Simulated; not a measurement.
# Li8Ca4, a composed functional: a self-consistent calculation at fixed positions

Program: an electronic-structure code (development build), plane waves with its own PAW datasets. The cell is strained, with displaced atoms. It was generated, and needn't be a real material.

## Input

Lengths are in Å, energies in eV and positions fractional. Keys for the starting density, mixing and convergence are left out.

```yaml
crystal:
  lattice:
    - [6.449717, 0.12901, -0.071681]
    - [-3.113132, 5.397271, 0.073241]
    - [-0.116865, 0.07041, 10.833683]
  atoms:
    - { symbol: Li, position: [0.166132, 0.340541, 0.250159] }
    - { symbol: Li, position: [0.830901, 0.165651, 0.749127] }
    - { symbol: Li, position: [0.663626, 0.843728, 0.25189] }
    - { symbol: Li, position: [0.856588, 0.68808, 0.751756] }
    - { symbol: Li, position: [0.157169, 0.84315, 0.247104] }
    - { symbol: Li, position: [0.352687, 0.188918, 0.75025] }
    - { symbol: Ca, position: [0.340246, 0.674307, 0.065424] }
    - { symbol: Ca, position: [0.671216, 0.351066, 0.555299] }
    - { symbol: Ca, position: [0.327616, 0.663609, 0.437758] }
    - { symbol: Ca, position: [0.676638, 0.343771, 0.942365] }
    - { symbol: Li, position: [0.997761, 0.004757, 0.993333] }
    - { symbol: Li, position: [0.003012, 0.013618, 0.496112] }
kpoints:
  mp_grid: { grid: [3, 4, 2], shift: [0.5, 0.0, 0.5] }
magnetization:
  spin_polarized: false
scf:
  occupations: { method: fermi_dirac, width: 0.0152 }
  lower_state_search: "off"
hamiltonian:
  pseudopotentials: { kind: paw }
  xc: { exchange: b88, correlation: pbe }
basis:
  ecutwfc: 420
```

## Result

- Free energy: -8921.9072 eV per cell, -743.4923 eV per atom (its zero depends on the PAW datasets)
- Energy extrapolated to zero smearing: -8921.9033 eV per cell
- Valence electrons: 64
- k-points at the start of the run: 12
- Spin: not polarised

Electrons near each atom are the smooth valence density's integral over a sphere (radii in Å: Li 1.40, Ca 1.40). The spheres may overlap, only waves up to 11 Å⁻¹ are summed, and the values aren't ionic charges.

| Atom | Electrons |
|---|---|
| Li 1 | 2.56 |
| Li 2 | 2.53 |
| Li 3 | 2.53 |
| Li 4 | 2.53 |
| Li 5 | 2.53 |
| Li 6 | 2.52 |
| Ca 7 | 8.39 |
| Ca 8 | 8.37 |
| Ca 9 | 8.39 |
| Ca 10 | 8.37 |
| Li 11 | 2.43 |
| Li 12 | 2.43 |

Long-wave Fourier components of the smooth valence density, as its integral over the cell times exp(-iG·r), in electrons:

| h k l | d, Å | Re | Im |
|---|---|---|---|
| 0 0 1 | 10.831 | -0.09 | -0.76 |
| 1 0 0 | 5.651 | -7.99 | 0.41 |
| 0 1 0 | 5.458 | -9.39 | 0.48 |
| 1 -1 0 | 5.453 | -8.13 | -0.10 |
| 0 0 2 | 5.415 | 12.9 | 0.30 |
| 1 0 -1 | 5.036 | 13.8 | -0.09 |
| 1 0 1 | 4.985 | -14.1 | 0.97 |
| 1 -1 -1 | 4.922 | -14.3 | -0.50 |
| 0 1 1 | 4.902 | 14.1 | -0.05 |
| 0 1 -1 | 4.847 | -12.6 | 0.46 |
| 1 -1 1 | 4.821 | 13.3 | 0.75 |
| 1 0 -2 | 3.934 | -6.83 | 0.23 |
| 1 -1 -2 | 3.893 | -7.09 | -0.81 |
| 1 0 2 | 3.886 | -7.30 | 1.62 |

This state isn't known to be the ground state.
